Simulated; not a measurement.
# Si2Au2Y, a composed functional: a self-consistent calculation at fixed positions

Program: an electronic-structure code (development build), plane waves with its own PAW datasets. The cell is a known structure type with other elements put in, at an estimated volume. It was generated, and needn't be a real material.

## Input

Lengths are in Å, energies in eV and positions fractional. Keys for the starting density, mixing and convergence are left out.

```yaml
crystal:
  lattice:
    - [0.0, 4.216927, 0.0]
    - [4.216927, 0.0, 0.0]
    - [2.108463, 2.108463, -5.086089]
  atoms:
    - { symbol: Si, position: [0.37, 0.37, 0.26] }
    - { symbol: Si, position: [0.63, 0.63, 0.74] }
    - { symbol: Au, position: [0.75, 0.25, 0.5] }
    - { symbol: Au, position: [0.25, 0.75, 0.5] }
    - { symbol: "Y", position: [0.0, 0.0, 0.0] }
kpoints:
  mp_grid: { grid: [5, 5, 4], shift: [0.5, 0.5, 0.0] }
magnetization:
  spin_polarized: false
scf:
  occupations: { method: fermi_dirac, width: 0.0526 }
  lower_state_search: "off"
hamiltonian:
  pseudopotentials: { kind: paw }
  xc: { exchange: pbe, correlation: lda }
basis:
  ecutwfc: 420
```

## Result

- Free energy: -31677.7998 eV per cell, -6335.5600 eV per atom (its zero depends on the PAW datasets)
- Energy extrapolated to zero smearing: -31677.7872 eV per cell
- Valence electrons: 57
- k-points at the start of the run: 33
- Spin: not polarised

Electrons near each atom are the smooth valence density's integral over a sphere (radii in Å: Si 1.40, Au 1.40, Y 1.40). The spheres may overlap, only waves up to 11 Å⁻¹ are summed, and the values aren't ionic charges.

| Atom | Electrons |
|---|---|
| Si 1 | 3.76 |
| Si 2 | 3.76 |
| Au 3 | 18.27 |
| Au 4 | 18.27 |
| Y 5 | 8.83 |

Long-wave Fourier components of the smooth valence density, as its integral over the cell times exp(-iG·r), in electrons:

| h k l | d, Å | Re | Im |
|---|---|---|---|
| 0 0 1 | 5.086 | -23.9 | 0.00 |
| 0 1 0 | 3.896 | 4.11 | 0.00 |
| 0 1 1 | 3.896 | 4.11 | 0.00 |
| 1 0 0 | 3.896 | 4.11 | 0.00 |
| 1 0 1 | 3.896 | 4.11 | 0.00 |
| 1 1 1 | 2.982 | -16.1 | 0.00 |
| 1 -1 0 | 2.982 | -16.1 | 0.00 |
| 0 1 2 | 2.643 | 5.54 | 0.00 |
| 1 0 2 | 2.643 | 5.54 | 0.00 |
| 0 1 -1 | 2.643 | 5.54 | 0.00 |
| 1 0 -1 | 2.643 | 5.54 | 0.00 |
| 1 1 2 | 2.572 | 24.3 | 0.00 |
| 1 1 0 | 2.572 | 24.3 | 0.00 |
| 1 -1 1 | 2.572 | 24.3 | 0.00 |

This state isn't known to be the ground state.
